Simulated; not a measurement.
# Cu4C4O12, PBE +U: a self-consistent calculation at fixed positions

Program: an electronic-structure code (development build), plane waves with its own PAW datasets. The cell matches entry 9000104 of the Crystallography Open Database, at 0.968 times its volume per atom.

## Input

Lengths are in Å, energies in eV and positions fractional. Keys for the starting density, mixing and convergence are left out.

```yaml
crystal:
  lattice:
    - [2.37198754, -1.36946176, 10.20805314]
    - [-2.37198754, 1.36947166, 5.10402657]
    - [2.37198754, 4.10840508, 0.0]
  atoms:
    - { symbol: Cu, position: [0.0, 0.0, 0.0], spin: 1.0 }
    - { symbol: Cu, position: [0.5, 0.0, 0.5], spin: 1.0 }
    - { symbol: Cu, position: [0.0, 0.5, 0.5], spin: 1.0 }
    - { symbol: Cu, position: [0.5, 0.5, 0.0], spin: 1.0 }
    - { symbol: C, position: [0.25, 0.25, 0.0] }
    - { symbol: C, position: [0.75, 0.25, 0.5] }
    - { symbol: C, position: [0.25, 0.75, 0.5] }
    - { symbol: C, position: [0.75, 0.75, 0.0] }
    - { symbol: O, position: [0.38405, 0.9819, 0.13405] }
    - { symbol: O, position: [0.88405, 0.9819, 0.63405] }
    - { symbol: O, position: [0.11595, 0.5181, 0.13405] }
    - { symbol: O, position: [0.61595, 0.5181, 0.63405] }
    - { symbol: O, position: [0.25, 0.25, 0.7319] }
    - { symbol: O, position: [0.75, 0.25, 0.2319] }
    - { symbol: O, position: [0.11595, 0.0181, 0.36595] }
    - { symbol: O, position: [0.61595, 0.0181, 0.86595] }
    - { symbol: O, position: [0.38405, 0.4819, 0.36595] }
    - { symbol: O, position: [0.88405, 0.4819, 0.86595] }
    - { symbol: O, position: [0.25, 0.75, 0.7681] }
    - { symbol: O, position: [0.75, 0.75, 0.2681] }
kpoints:
  mp_grid: { grid: [3, 5, 4], shift: [0.0, 0.5, 0.5] }
magnetization:
  spin_polarized: true
scf:
  occupations: { method: fermi_dirac }
hamiltonian:
  pseudopotentials: { kind: paw }
  xc: pbe
  hubbard:
    projectors: all-electron-ortho-atomic
    sites: [{ species: Cu, l: d, u_eff: 2.86 }]
basis:
  ecutwfc: 420
```

## Result

- Free energy: -34300.8986 eV per cell, -1715.0449 eV per atom (its zero depends on the PAW datasets)
- Energy extrapolated to zero smearing: -34300.8153 eV per cell
- Valence electrons: 164
- k-points at the start of the run: 16
- Spin: collinear
- Total spin moment of the cell: about 3.9 μB

Electrons near each atom are the smooth valence density's integral over a sphere (radii in Å: Cu 1.40, C 1.06, O 0.95). The spheres may overlap, only waves up to 11 Å⁻¹ are summed, and the values aren't ionic charges. The spin moments are the program's own, from other spheres that don't overlap.

| Atom | Electrons | Spin moment, μB |
|---|---|---|
| Cu 1 | 18.32 | 0.58 |
| Cu 2 | 18.32 | 0.58 |
| Cu 3 | 18.32 | 0.58 |
| Cu 4 | 18.32 | 0.58 |
| C 5 | 6.14 | 0.00 |
| C 6 | 6.14 | 0.00 |
| C 7 | 6.14 | 0.00 |
| C 8 | 6.14 | 0.00 |
| O 9 | 5.94 | 0.09 |
| O 10 | 5.94 | 0.09 |
| O 11 | 5.94 | 0.09 |
| O 12 | 5.94 | 0.09 |
| O 13 | 5.95 | 0.08 |
| O 14 | 5.95 | 0.08 |
| O 15 | 5.94 | 0.09 |
| O 16 | 5.94 | 0.09 |
| O 17 | 5.94 | 0.09 |
| O 18 | 5.94 | 0.09 |
| O 19 | 5.95 | 0.08 |
| O 20 | 5.95 | 0.08 |

Long-wave Fourier components of the smooth valence density, as the integral over the cell of the density times exp(-iG·r), in electrons:

| h k l | d, Å | Re | Im |
|---|---|---|---|
| 1 1 1 | 3.620 | 37.3 | 0.00 |
| 1 1 -1 | 3.620 | 37.3 | 0.00 |
| 2 0 0 | 3.620 | 37.3 | 0.00 |
| 2 2 0 | 2.801 | 76.5 | 0.00 |
| 3 1 1 | 2.801 | 76.4 | 0.00 |
| 3 1 -1 | 2.801 | 76.4 | 0.00 |
| 4 2 0 | 2.552 | -0.58 | 0.00 |
| 3 2 1 | 2.455 | -0.06 | 0.00 |
| 3 2 -1 | 2.455 | 0.06 | 0.00 |
| 0 0 2 | 2.372 | 39.2 | 0.00 |
| 1 -1 -1 | 2.372 | 39.4 | 0.00 |
| 1 -1 1 | 2.372 | 39.4 | 0.00 |
| 2 1 2 | 2.151 | 29.3 | 0.00 |
| 2 1 -2 | 2.151 | -29.3 | 0.00 |

This state isn't known to be the ground state.
